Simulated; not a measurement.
# PbTiO3, HSE06: a self-consistent calculation at fixed positions

Program: an electronic-structure code (development build), plane waves with its own PAW datasets. The cell is strained, with displaced atoms. It was generated, and needn't be a real material.

## Input

Lengths are in Å, energies in eV and positions fractional. Keys for the starting density, mixing and convergence are left out.

```yaml
crystal:
  lattice:
    - [4.079657, 0.016609, -0.039195]
    - [0.016609, 3.986685, -0.032884]
    - [-0.039195, -0.032884, 4.022417]
  atoms:
    - { symbol: Pb, position: [0.996575, 0.996676, 0.000933] }
    - { symbol: Ti, position: [0.495202, 0.498415, 0.504249] }
    - { symbol: O, position: [0.00578, 0.497945, 0.511518] }
    - { symbol: O, position: [0.500963, 0.993534, 0.506853] }
    - { symbol: O, position: [0.502841, 0.495196, 0.00258] }
kpoints:
  mp_grid: { grid: [3, 4, 3], shift: [0, 0, 0] }
magnetization:
  spin_polarized: false
scf:
  occupations: { method: fermi_dirac, width: 0.1058 }
hamiltonian:
  pseudopotentials: { kind: paw }
  xc: hse06
basis:
  ecutwfc: 420
```

## Result

The hybrid ran on the mesh above. Its free energy and density were then corrected to a 5×5×5 mesh, by adding the change that a PBE run showed between the two meshes.

- Free energy: -16114.5252 eV per cell, -3222.9050 eV per atom (its zero depends on the PAW datasets)
- Valence electrons: 44
- k-points at the start of the run: 19
- Spin: not polarised

Electrons near each atom are the smooth valence density's integral over a sphere (radii in Å: Pb 1.40, Ti 1.40, O 0.95). The spheres may overlap, only waves up to 11 Å⁻¹ are summed, and the values aren't ionic charges.

| Atom | Electrons |
|---|---|
| Pb 1 | 11.70 |
| Ti 2 | 11.45 |
| O 3 | 5.68 |
| O 4 | 5.71 |
| O 5 | 5.70 |

Long-wave Fourier components of the smooth valence density, as the integral over the cell of the density times exp(-iG·r), in electrons:

| h k l | d, Å | Re | Im |
|---|---|---|---|
| 1 0 0 | 4.079 | -4.33 | -0.13 |
| 0 0 1 | 4.021 | -4.30 | 0.69 |
| 0 1 0 | 3.986 | -4.32 | 0.10 |
| 1 0 -1 | 2.892 | 9.55 | 0.61 |
| 1 1 0 | 2.862 | 9.46 | 0.58 |
| 0 1 -1 | 2.854 | 9.44 | 0.24 |
| 1 -1 0 | 2.840 | 9.40 | 0.36 |
| 1 0 1 | 2.837 | 9.41 | 0.54 |
| 0 1 1 | 2.808 | 9.27 | -0.33 |
| 1 1 -1 | 2.360 | 11.1 | 0.46 |
| 1 -1 -1 | 2.321 | 10.8 | -0.28 |
| 1 -1 1 | 2.318 | 10.8 | -1.01 |
| 1 1 1 | 2.305 | 10.7 | -0.27 |
| 2 0 0 | 2.039 | 18.6 | 0.10 |

This state isn't known to be the ground state.
